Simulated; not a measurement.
# W2, PBE with spin-orbit coupling: a self-consistent calculation at fixed positions

Program: an electronic-structure code (development build), plane waves with its own PAW datasets. The cell matches entry 9006498 of the Crystallography Open Database, at 0.993 times its volume per atom.

## Input

Lengths are in Å, energies in eV and positions fractional. Keys for the starting density, mixing and convergence are left out.

```yaml
crystal:
  lattice:
    - [0.0, 0.0, 3.18488228]
    - [3.18488228, 0.0, 0.0]
    - [0.0, 3.18488228, 0.0]
  atoms:
    - { symbol: W, position: [0.0, 0.0, 0.0], spin: 1, spin_axis: [0.0, 1.0, 0.0] }
    - { symbol: W, position: [0.5, 0.5, 0.5], spin: 1, spin_axis: [0.0, 1.0, 0.0] }
kpoints:
  mp_grid: { grid: [6, 6, 6], shift: [0.0, 0.0, 0.0] }
magnetization:
  noncollinear: true
  spin_orbit: true
scf:
  occupations: { method: fermi_dirac, width: 0.0911 }
hamiltonian:
  pseudopotentials: { kind: paw_fr }
  xc: pbe
basis:
  ecutwfc: 420
```

## Result

- Free energy: -20819.0093 eV per cell, -10409.5047 eV per atom (its zero depends on the PAW datasets)
- Energy extrapolated to zero smearing: -20818.9982 eV per cell
- Valence electrons: 28
- k-points at the start of the run: 40
- Spin: spinor wavefunctions, with every site's spin moment under 0.01 μB

Electrons near each atom are the smooth valence density's integral over a sphere (radii in Å: W 1.40). The spheres may overlap, only waves up to 11 Å⁻¹ are summed, and the values aren't ionic charges.

| Atom | Electrons |
|---|---|
| W 1 | 12.63 |
| W 2 | 12.63 |

Long-wave Fourier components of the smooth valence density, as its integral over the cell times exp(-iG·r), in electrons:

| h k l | d, Å | Re | Im |
|---|---|---|---|
| 0 1 1 | 2.252 | 9.66 | 0.00 |
| 0 1 -1 | 2.252 | 9.66 | 0.00 |
| 1 0 1 | 2.252 | 9.66 | 0.00 |
| 1 0 -1 | 2.252 | 9.66 | 0.00 |
| 1 1 0 | 2.252 | 9.66 | 0.00 |
| 1 -1 0 | 2.252 | 9.66 | 0.00 |
| 0 0 2 | 1.592 | 4.34 | 0.00 |
| 0 2 0 | 1.592 | 4.34 | 0.00 |
| 2 0 0 | 1.592 | 4.34 | 0.00 |
| 1 1 2 | 1.300 | 2.08 | 0.00 |
| 1 1 -2 | 1.300 | 2.08 | 0.00 |
| 1 2 1 | 1.300 | 2.08 | 0.00 |
| 1 2 -1 | 1.300 | 2.08 | 0.00 |
| 1 -2 1 | 1.300 | 2.08 | 0.00 |

This state isn't known to be the ground state.
